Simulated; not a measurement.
# F6MoNa, PBE: a self-consistent calculation at fixed positions

Program: an electronic-structure code (development build), plane waves with its own PAW datasets. The cell is strained, with displaced atoms. It was generated, and needn't be a real material.

## Input

Lengths are in Å, energies in eV and positions fractional. Keys for the starting density, mixing and convergence are left out.

```yaml
crystal:
  lattice:
    - [0.00767, 4.013828, 4.036657]
    - [4.154317, -0.135362, 4.179689]
    - [3.985537, 3.98808, 0.033417]
  atoms:
    - { symbol: F, position: [0.782964, 0.216996, 0.219197] }
    - { symbol: F, position: [0.217758, 0.784411, 0.213165] }
    - { symbol: F, position: [0.215694, 0.781826, 0.780876] }
    - { symbol: F, position: [0.787621, 0.206261, 0.796844] }
    - { symbol: F, position: [0.215781, 0.213685, 0.785358] }
    - { symbol: F, position: [0.787373, 0.783391, 0.217489] }
    - { symbol: Mo, position: [0.005422, 0.999346, 0.992223] }
    - { symbol: Na, position: [0.509185, 0.494892, 0.500168] }
kpoints:
  mp_grid: { grid: [4, 4, 4], shift: [0.5, 0.0, 0.5] }
magnetization:
  spin_polarized: false
scf:
  occupations: { method: fermi_dirac }
  lower_state_search: "off"
hamiltonian:
  pseudopotentials: { kind: paw }
  xc: pbe
basis:
  ecutwfc: 420
```

## Result

- Free energy: -11294.5191 eV per cell, -1411.8149 eV per atom (its zero depends on the PAW datasets)
- Energy extrapolated to zero smearing: -11294.3949 eV per cell
- Valence electrons: 65
- k-points at the start of the run: 32
- Spin: not polarised

Electrons near each atom are the smooth valence density's integral over a sphere (radii in Å: F 0.96, Mo 1.40, Na 1.40). The spheres may overlap, only waves up to 11 Å⁻¹ are summed, and the values aren't ionic charges.

| Atom | Electrons |
|---|---|
| F 1 | 6.81 |
| F 2 | 6.84 |
| F 3 | 6.85 |
| F 4 | 6.91 |
| F 5 | 6.85 |
| F 6 | 6.83 |
| Mo 7 | 15.95 |
| Na 8 | 8.32 |

Long-wave Fourier components of the smooth valence density, as the integral over the cell of the density times exp(-iG·r), in electrons:

| h k l | d, Å | Re | Im |
|---|---|---|---|
| 0 1 0 | 4.878 | 11.3 | -0.05 |
| 1 1 1 | 4.667 | 10.9 | 0.28 |
| 1 0 0 | 4.656 | 10.9 | 0.04 |
| 0 0 1 | 4.616 | 11.0 | 0.28 |
| 1 1 0 | 4.088 | 30.4 | -0.21 |
| 1 0 1 | 4.065 | 30.6 | 0.05 |
| 0 1 1 | 4.061 | 30.0 | 0.66 |
| 1 2 1 | 2.944 | 5.00 | 0.21 |
| 1 -1 0 | 2.930 | 5.17 | -0.64 |
| 0 1 -1 | 2.920 | 5.49 | -0.82 |
| 2 1 1 | 2.846 | 5.18 | 0.00 |
| 1 0 -1 | 2.822 | 4.76 | -0.84 |
| 1 1 2 | 2.819 | 5.01 | 0.50 |
| 1 2 0 | 2.519 | -1.43 | -0.14 |

This state isn't known to be the ground state.
